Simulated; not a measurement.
# Ir2Tm2, r2SCAN +U: a self-consistent calculation at fixed positions

Program: an electronic-structure code (development build), plane waves with its own PAW datasets. The cell matches entry 2310187 of the Crystallography Open Database, at 1.026 times its volume per atom.

## Input

Lengths are in Å, energies in eV and positions fractional. Keys for the starting density, mixing and convergence are left out.

```yaml
crystal:
  lattice:
    - [3.3823284, 0.0, 0.0]
    - [0.0, 6.7646568, 0.0]
    - [0.0, 0.0, 3.3823284]
  atoms:
    - { symbol: Ir, position: [0.0, 0.0, 0.0] }
    - { symbol: Ir, position: [0.0, 0.5, 0.0] }
    - { symbol: Tm, position: [0.5, 0.25, 0.5] }
    - { symbol: Tm, position: [0.5, 0.75, 0.5] }
kpoints:
  mp_grid: { grid: [5, 3, 5], shift: [0.0, 0.0, 0.0] }
magnetization:
  spin_polarized: true
scf:
  occupations: { method: fermi_dirac, width: 0.1105 }
hamiltonian:
  pseudopotentials: { kind: paw }
  xc: r2scan
  hubbard: { projectors: atomic, sites: [{ species: Tm, l: f, u_eff: 2.47 }] }
basis:
  ecutwfc: 500
```

## Result

- Free energy: -49746.2507 eV per cell, -12436.5627 eV per atom (its zero depends on the PAW datasets)
- Energy extrapolated to zero smearing: -49746.2150 eV per cell
- Valence electrons: 80
- k-points at the start of the run: 38 (the crystal's symmetry wasn't imposed)
- Spin: collinear
- Total spin moment of the cell: about 3.7 μB

Electrons near each atom are the smooth valence density's integral over a sphere (radii in Å: Ir 1.40, Tm 1.40). The spheres may overlap, only waves up to 11 Å⁻¹ are summed, and the values aren't ionic charges. The spin moments are the program's own, from other spheres that don't overlap.

| Atom | Electrons | Spin moment, μB |
|---|---|---|
| Ir 1 | 15.90 | -0.14 |
| Ir 2 | 15.90 | -0.14 |
| Tm 3 | 20.93 | 1.98 |
| Tm 4 | 20.93 | 1.98 |

Long-wave Fourier components of the smooth valence density, as its integral over the cell times exp(-iG·r), in electrons:

| h k l | d, Å | Re | Im |
|---|---|---|---|
| 0 0 1 | 3.382 | -11.0 | 0.00 |
| 0 2 0 | 3.382 | -11.0 | 0.00 |
| 1 0 0 | 3.382 | -11.0 | 0.00 |
| 0 2 1 | 2.392 | 41.9 | 0.00 |
| 0 2 -1 | 2.392 | 41.9 | 0.00 |
| 1 0 1 | 2.392 | 41.9 | 0.00 |
| 1 0 -1 | 2.392 | 41.9 | 0.00 |
| 1 2 0 | 2.392 | 41.9 | 0.00 |
| 1 -2 0 | 2.392 | 41.9 | 0.00 |
| 1 2 1 | 1.953 | -11.7 | 0.00 |
| 1 2 -1 | 1.953 | -11.7 | 0.00 |
| 1 -2 1 | 1.953 | -11.7 | 0.00 |
| 1 -2 -1 | 1.953 | -11.7 | 0.00 |
| 0 3 -1 | 1.876 | 0.00 | 0.04 |

This state isn't known to be the ground state. An open f shell has many self-consistent states, and a run often ends in a higher one.
